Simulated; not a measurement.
# Hf2Sn4, HSE06: a self-consistent calculation at fixed positions

Program: an electronic-structure code (development build), plane waves with its own PAW datasets. The cell is a known structure type with other elements put in, then strained and with its atoms displaced. It was generated, and needn't be a real material.

## Input

Lengths are in Å, energies in eV and positions fractional. Keys for the starting density, mixing and convergence are left out.

```yaml
crystal:
  lattice:
    - [4.156829, -0.002179, -0.011144]
    - [2.0827, -8.200864, 0.009711]
    - [0.01104, 0.0077, -4.130851]
  atoms:
    - { symbol: Hf, position: [0.089223, 0.779277, 0.781092] }
    - { symbol: Hf, position: [0.903636, 0.22228, 0.22656] }
    - { symbol: Sn, position: [0.777159, 0.485053, 0.73441] }
    - { symbol: Sn, position: [0.221909, 0.510731, 0.252481] }
    - { symbol: Sn, position: [0.472391, 0.099702, 0.740921] }
    - { symbol: Sn, position: [0.558128, 0.902771, 0.22252] }
kpoints:
  mp_grid: { grid: [3, 1, 3], shift: [0, 0, 0] }
magnetization:
  spin_polarized: false
scf:
  occupations: { method: fermi_dirac }
hamiltonian:
  pseudopotentials: { kind: paw }
  xc: hse06
basis:
  ecutwfc: 420
```

## Result

The hybrid ran on the mesh above. Its free energy and density were then corrected to a 5×3×4 mesh, by adding the change that a PBE run showed between the two meshes.

- Free energy: -55556.9242 eV per cell, -9259.4874 eV per atom (its zero depends on the PAW datasets)
- Valence electrons: 108
- k-points at the start of the run: 5
- Spin: not polarised

Electrons near each atom are the smooth valence density's integral over a sphere (radii in Å: Hf 1.40, Sn 1.40). The spheres may overlap, only waves up to 11 Å⁻¹ are summed, and the values aren't ionic charges.

| Atom | Electrons |
|---|---|
| Hf 1 | 23.81 |
| Hf 2 | 23.81 |
| Sn 3 | 12.41 |
| Sn 4 | 12.41 |
| Sn 5 | 12.51 |
| Sn 6 | 12.52 |

Long-wave Fourier components of the smooth valence density, as its integral over the cell times exp(-iG·r), in electrons:

| h k l | d, Å | Re | Im |
|---|---|---|---|
| 0 1 0 | 8.200 | 3.94 | -0.54 |
| 0 0 1 | 4.131 | 7.08 | -0.09 |
| 0 2 0 | 4.100 | -11.7 | 0.81 |
| 1 1 0 | 4.030 | 7.30 | 2.44 |
| 1 0 0 | 4.028 | 18.1 | 2.66 |
| 0 1 -1 | 3.695 | 28.4 | 2.03 |
| 0 1 1 | 3.684 | -22.0 | 2.52 |
| 1 2 0 | 3.311 | -31.5 | 0.85 |
| 1 -1 0 | 3.307 | -30.0 | 0.64 |
| 0 2 -1 | 2.915 | -6.83 | 2.01 |
| 0 2 1 | 2.905 | -5.16 | 1.89 |
| 1 0 1 | 2.893 | 10.7 | -0.67 |
| 1 1 1 | 2.891 | -10.6 | 0.97 |
| 1 1 -1 | 2.879 | 16.8 | 0.61 |

This state isn't known to be the ground state.
